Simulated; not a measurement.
# Sb3Cu2Pr2, PBE: a self-consistent calculation at fixed positions

Program: an electronic-structure code (development build), plane waves with its own PAW datasets. The cell is a crystal's, with a point defect. It was generated, and needn't be a real material.

## Input

Lengths are in Å, energies in eV and positions fractional. Keys for the starting density, mixing and convergence are left out.

```yaml
crystal:
  lattice:
    - [4.28061, 0.021013, 0.009483]
    - [0.021013, 4.29067, -0.015109]
    - [0.022387, -0.035668, 10.141065]
  atoms:
    - { symbol: Sb, position: [0.231848, 0.285406, 0.625167] }
    - { symbol: Cu, position: [0.730947, 0.250236, 0.999587] }
    - { symbol: Cu, position: [0.241094, 0.76226, 0.981504] }
    - { symbol: Pr, position: [0.252925, 0.226392, 0.230553] }
    - { symbol: Pr, position: [0.766815, 0.757843, 0.745393] }
    - { symbol: Sb, position: [0.746934, 0.241325, 0.505465] }
    - { symbol: Sb, position: [0.295803, 0.708236, 0.478603] }
kpoints:
  mp_grid: { grid: [4, 4, 2], shift: [0.5, 0.0, 0.5] }
magnetization:
  spin_polarized: false
scf:
  occupations: { method: fermi_dirac }
  lower_state_search: "off"
hamiltonian:
  pseudopotentials: { kind: paw }
  xc: pbe
basis:
  ecutwfc: 420
```

## Result

- Free energy: -46565.8956 eV per cell, -6652.2708 eV per atom (its zero depends on the PAW datasets)
- Energy extrapolated to zero smearing: -46565.3692 eV per cell
- Valence electrons: 109
- k-points at the start of the run: 16
- Spin: not polarised

Electrons near each atom are the smooth valence density's integral over a sphere (radii in Å: Sb 1.40, Cu 1.40, Pr 1.40). The spheres may overlap, only waves up to 11 Å⁻¹ are summed, and the values aren't ionic charges.

| Atom | Electrons |
|---|---|
| Sb 1 | 13.82 |
| Cu 2 | 18.15 |
| Cu 3 | 18.15 |
| Pr 4 | 10.38 |
| Pr 5 | 10.48 |
| Sb 6 | 13.61 |
| Sb 7 | 13.51 |

Long-wave Fourier components of the smooth valence density, as its integral over the cell times exp(-iG·r), in electrons:

| h k l | d, Å | Re | Im |
|---|---|---|---|
| 0 0 1 | 10.141 | -0.17 | 10.9 |
| 0 0 2 | 5.070 | 39.4 | -8.49 |
| 0 1 0 | 4.290 | -1.95 | -11.2 |
| 1 0 0 | 4.280 | -2.45 | -10.8 |
| 0 1 -1 | 3.961 | 13.0 | 8.41 |
| 1 0 1 | 3.950 | -6.21 | 8.20 |
| 0 1 1 | 3.941 | -2.57 | 4.62 |
| 1 0 -1 | 3.937 | 8.76 | 3.51 |
| 0 0 3 | 3.380 | 16.4 | 8.89 |
| 0 1 -2 | 3.287 | 14.8 | -2.70 |
| 1 0 2 | 3.278 | -8.24 | -0.68 |
| 0 1 2 | 3.264 | -18.6 | 0.15 |
| 1 0 -2 | 3.264 | -0.46 | 2.56 |
| 1 1 0 | 3.045 | 26.8 | 2.98 |

This state isn't known to be the ground state.
